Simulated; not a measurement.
# Al4C3, a composed functional: a self-consistent calculation at fixed positions

Program: an electronic-structure code (development build), plane waves with its own PAW datasets. The cell matches entry 2310414 of the Crystallography Open Database, at 0.995 times its volume per atom.

## Input

Lengths are in Å, energies in eV and positions fractional. Keys for the starting density, mixing and convergence are left out.

```yaml
crystal:
  lattice:
    - [0.0, -1.694846, 2.859825]
    - [0.649676, -1.565374, -2.859825]
    - [8.505026, 0.0, 0.0]
  atoms:
    - { symbol: Al, position: [0.295, 0.59, 0.115] }
    - { symbol: C, position: [0.219, 0.438, 0.343] }
    - { symbol: Al, position: [0.871, 0.742, 0.387] }
    - { symbol: Al, position: [0.704, 0.408, 0.888] }
    - { symbol: C, position: [0.783, 0.566, 0.651] }
    - { symbol: C, position: [0.0, 0.0, 0.0] }
    - { symbol: Al, position: [0.131, 0.262, 0.607] }
kpoints:
  mp_grid: { grid: [4, 4, 1], shift: [0, 0, 0] }
magnetization:
  spin_polarized: false
scf:
  occupations: { method: fermi_dirac, width: 0.0214 }
hamiltonian:
  pseudopotentials: { kind: paw }
  xc: { preset: r2scan0, exx: 0.29 }
basis:
  ecutwfc: 500
```

## Result

The hybrid ran on the mesh above. Its free energy and density were then corrected to a 6×6×2 mesh, by adding the change that an r2SCAN run showed between the two meshes.

- Free energy: -2916.9959 eV per cell, -416.7137 eV per atom (its zero depends on the PAW datasets)
- Valence electrons: 24
- k-points at the start of the run: 7
- Spin: not polarised

Electrons near each atom are the smooth valence density's integral over a sphere (radii in Å: Al 1.40, C 1.06). The spheres may overlap, only waves up to 11 Å⁻¹ are summed, and the values aren't ionic charges.

| Atom | Electrons |
|---|---|
| Al 1 | 2.79 |
| C 2 | 4.20 |
| Al 3 | 3.09 |
| Al 4 | 2.69 |
| C 5 | 4.16 |
| C 6 | 3.96 |
| Al 7 | 3.09 |

Long-wave Fourier components of the smooth valence density, as its integral over the cell times exp(-iG·r), in electrons:

| h k l | d, Å | Re | Im |
|---|---|---|---|
| 0 0 1 | 8.286 | -0.72 | -0.18 |
| 0 0 2 | 4.143 | 1.53 | -0.09 |
| 0 1 1 | 2.860 | 3.74 | 0.03 |
| 1 0 0 | 2.860 | 3.74 | -0.03 |
| 1 -1 0 | 2.860 | 3.74 | 0.03 |
| 0 1 0 | 2.805 | -2.73 | 0.05 |
| 1 0 1 | 2.805 | -2.73 | -0.05 |
| 1 -1 -1 | 2.805 | -2.73 | 0.05 |
| 0 0 3 | 2.762 | 7.02 | 0.31 |
| 1 -1 1 | 2.612 | 4.93 | 0.06 |
| 0 1 2 | 2.612 | 4.93 | 0.06 |
| 1 0 -1 | 2.612 | 4.93 | -0.06 |
| 1 -1 -2 | 2.491 | 4.93 | -0.12 |
| 0 1 -1 | 2.491 | 4.93 | -0.12 |

This state isn't known to be the ground state.
